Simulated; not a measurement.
# Al3Si2Tb2, PBE: a self-consistent calculation at fixed positions

Program: an electronic-structure code (development build), plane waves with its own PAW datasets. The cell is strained, with displaced atoms. It was generated, and needn't be a real material.

## Input

Lengths are in Å, energies in eV and positions fractional. Keys for the starting density, mixing and convergence are left out.

```yaml
crystal:
  lattice:
    - [0.033744, 4.075078, -0.091975]
    - [5.211384, -1.995006, -0.019771]
    - [1.390611, 0.158202, -6.36241]
  atoms:
    - { symbol: Al, position: [0.983027, 0.017783, 0.003803] }
    - { symbol: Al, position: [0.331499, 0.605703, 0.873455] }
    - { symbol: Al, position: [0.729769, 0.395066, 0.142083] }
    - { symbol: Si, position: [0.065236, 0.172005, 0.356289] }
    - { symbol: Si, position: [0.875647, 0.790154, 0.644696] }
    - { symbol: Tb, position: [0.615705, 0.246226, 0.675662] }
    - { symbol: Tb, position: [0.396635, 0.75835, 0.313752] }
kpoints:
  mp_grid: { grid: [5, 4, 3], shift: [0.5, 0.5, 0.5] }
magnetization:
  spin_polarized: false
scf:
  occupations: { method: fermi_dirac }
  lower_state_search: "off"
hamiltonian:
  pseudopotentials: { kind: paw }
  xc: pbe
basis:
  ecutwfc: 420
```

## Result

- Free energy: -22764.6301 eV per cell, -3252.0900 eV per atom (its zero depends on the PAW datasets)
- Energy extrapolated to zero smearing: -22763.8277 eV per cell
- Valence electrons: 55
- k-points at the start of the run: 30
- Spin: not polarised

Electrons near each atom are the smooth valence density's integral over a sphere (radii in Å: Al 1.40, Si 1.40, Tb 1.40). The spheres may overlap, only waves up to 11 Å⁻¹ are summed, and the values aren't ionic charges.

| Atom | Electrons |
|---|---|
| Al 1 | 2.10 |
| Al 2 | 2.16 |
| Al 3 | 2.14 |
| Si 4 | 3.51 |
| Si 5 | 3.49 |
| Tb 6 | 16.97 |
| Tb 7 | 16.98 |

Long-wave Fourier components of the smooth valence density, as its integral over the cell times exp(-iG·r), in electrons:

| h k l | d, Å | Re | Im |
|---|---|---|---|
| 0 0 1 | 6.340 | -12.8 | -0.65 |
| 0 1 0 | 5.094 | 2.06 | 0.03 |
| 0 1 1 | 4.496 | 20.6 | -0.08 |
| 1 0 0 | 3.788 | -17.6 | 1.68 |
| 1 -1 0 | 3.773 | -14.7 | 1.04 |
| 0 1 -1 | 3.595 | -21.8 | 1.30 |
| 1 0 1 | 3.449 | -7.73 | -0.69 |
| 1 -1 -1 | 3.303 | -11.2 | 0.44 |
| 1 -1 1 | 3.185 | 22.6 | 0.66 |
| 0 0 2 | 3.170 | -15.8 | -1.06 |
| 1 0 -1 | 3.085 | 20.6 | -1.33 |
| 0 1 2 | 3.013 | -16.5 | -0.77 |
| 1 1 0 | 2.615 | 12.7 | -0.85 |
| 1 1 1 | 2.612 | -20.6 | 0.13 |

This state isn't known to be the ground state.
